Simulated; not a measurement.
# YbEu, HSE06: a self-consistent calculation at fixed positions

Program: an electronic-structure code (development build), plane waves with its own PAW datasets. The cell is a crystal's, with a point defect. It was generated, and needn't be a real material.

## Input

Lengths are in Å, energies in eV and positions fractional. Keys for the starting density, mixing and convergence are left out.

```yaml
crystal:
  lattice:
    - [-4.25834, -0.037728, 4.273891]
    - [2.112353, -2.148985, 2.138993]
    - [2.095593, 2.077736, 2.084504]
  atoms:
    - { symbol: Yb, position: [0.000911, 0.947126, 0.051977], spin: 1.0 }
    - { symbol: Eu, position: [0.473557, 0.546268, 0.515998], spin: -7.0 }
kpoints:
  mp_grid: { grid: [3, 5, 5], shift: [0, 0, 0] }
magnetization:
  spin_polarized: true
scf:
  occupations: { method: methfessel_paxton, width: 0.1134 }
hamiltonian:
  pseudopotentials: { kind: paw }
  xc: hse06
basis:
  ecutwfc: 420
```

## Result

- Free energy: -22562.3080 eV per cell, -11281.1540 eV per atom (its zero depends on the PAW datasets)
- Energy extrapolated to zero smearing: -22562.3082 eV per cell
- Valence electrons: 41
- k-points at the start of the run: 38
- Spin: collinear
- Total spin moment of the cell: about -7.3 μB

Electrons near each atom are the smooth valence density's integral over a sphere (radii in Å: Yb 1.40, Eu 1.40). The spheres may overlap, only waves up to 11 Å⁻¹ are summed, and the values aren't ionic charges. The spin moments are the program's own, from other spheres that don't overlap.

| Atom | Electrons | Spin moment, μB |
|---|---|---|
| Yb 1 | 22.07 | -0.01 |
| Eu 2 | 14.87 | -7.04 |

Long-wave Fourier components of the smooth valence density, as its integral over the cell times exp(-iG·r), in electrons:

| h k l | d, Å | Re | Im |
|---|---|---|---|
| 1 0 0 | 6.033 | 7.24 | -2.52 |
| 0 1 0 | 3.487 | 6.39 | 8.92 |
| 0 0 1 | 3.409 | 6.00 | -4.58 |
| 1 1 0 | 3.035 | 25.5 | 4.10 |
| 2 0 0 | 3.016 | 25.8 | 3.01 |
| 1 -1 0 | 3.003 | 24.3 | -1.17 |
| 0 1 1 | 2.980 | 25.4 | -3.60 |
| 1 0 -1 | 2.978 | 25.0 | 7.74 |
| 1 0 1 | 2.958 | 25.1 | -4.72 |
| 1 1 1 | 2.676 | 6.82 | 2.00 |
| 1 -1 -1 | 2.668 | 7.91 | -4.83 |
| 2 1 0 | 2.295 | 5.62 | 4.06 |
| 2 0 -1 | 2.268 | 6.30 | 1.17 |
| 2 -1 0 | 2.267 | 6.88 | -8.86 |

This state isn't known to be the ground state.
